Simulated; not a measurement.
# RhRuO2, PBE with spin-orbit coupling: a self-consistent calculation at fixed positions

Program: an electronic-structure code (development build), plane waves with its own PAW datasets. The cell is a known structure type with other elements put in, then strained and with its atoms displaced. It was generated, and needn't be a real material.

## Input

Lengths are in Å, energies in eV and positions fractional. Keys for the starting density, mixing and convergence are left out.

```yaml
crystal:
  lattice:
    - [3.030703, -0.031769, -0.017172]
    - [-1.542864, 2.710251, 0.0662]
    - [-0.01361, -1.672453, 5.427345]
  atoms:
    - { symbol: Rh, position: [0.503956, 0.996135, 0.490758], spin: 1, spin_axis: [-0.0024, -0.29449, 0.95565] }
    - { symbol: Ru, position: [0.998886, 0.992302, 0.993674], spin: 2, spin_axis: [-0.0024, -0.29449, 0.95565] }
    - { symbol: O, position: [0.112655, 0.225484, 0.339797] }
    - { symbol: O, position: [0.88923, 0.772273, 0.660476] }
kpoints:
  mp_grid: { grid: [7, 7, 4], shift: [0.0, 0.5, 0.5] }
magnetization:
  noncollinear: true
  spin_orbit: true
scf:
  occupations: { method: fermi_dirac, width: 0.0172 }
hamiltonian:
  pseudopotentials: { kind: paw_fr }
  xc: pbe
basis:
  ecutwfc: 420
```

## Result

- Free energy: -13415.2210 eV per cell, -3353.8053 eV per atom (its zero depends on the PAW datasets)
- Energy extrapolated to zero smearing: -13415.2195 eV per cell
- Valence electrons: 45
- k-points at the start of the run: 196
- Spin: spinor wavefunctions
- Total spin moment of the cell: about (0.0, 0.0, 0.0) μB

Electrons near each atom are the smooth valence density's integral over a sphere (radii in Å: Rh 1.40, Ru 1.40, O 0.95). The spheres may overlap, only waves up to 11 Å⁻¹ are summed, and the values aren't ionic charges. The spin moments are the program's own, under a smooth weight round each atom that overlaps its neighbours', so an atom can show some of a neighbour's spin and they needn't add up to the total.

| Atom | Electrons | Spin moment (x, y, z), μB |
|---|---|---|
| Rh 1 | 17.18 | 0.00, 0.00, 0.00 |
| Ru 2 | 15.48 | 0.00, 0.00, 0.02 |
| O 3 | 5.90 | 0.00, 0.00, 0.00 |
| O 4 | 5.89 | 0.00, 0.00, 0.00 |

Long-wave Fourier components of the smooth valence density, as its integral over the cell times exp(-iG·r), in electrons:

| h k l | d, Å | Re | Im |
|---|---|---|---|
| 0 0 1 | 5.462 | -6.75 | -0.30 |
| 0 0 2 | 2.731 | 15.0 | 1.83 |
| 1 -1 0 | 2.642 | 4.90 | 0.04 |
| 0 1 -1 | 2.638 | 4.97 | 0.44 |
| 0 1 0 | 2.591 | 18.7 | 0.64 |
| 1 0 0 | 2.590 | 4.91 | 0.25 |
| 1 -1 1 | 2.510 | 18.2 | 0.05 |
| 1 0 -1 | 2.485 | 17.8 | -1.00 |
| 1 -1 -1 | 2.266 | 8.23 | -1.35 |
| 1 0 1 | 2.218 | 8.05 | 0.62 |
| 0 1 -2 | 2.206 | 7.95 | -0.98 |
| 0 1 1 | 2.126 | -6.85 | -0.07 |
| 1 -1 2 | 2.036 | -6.55 | -0.14 |
| 1 0 -2 | 2.034 | -6.45 | 0.55 |

This state isn't known to be the ground state.
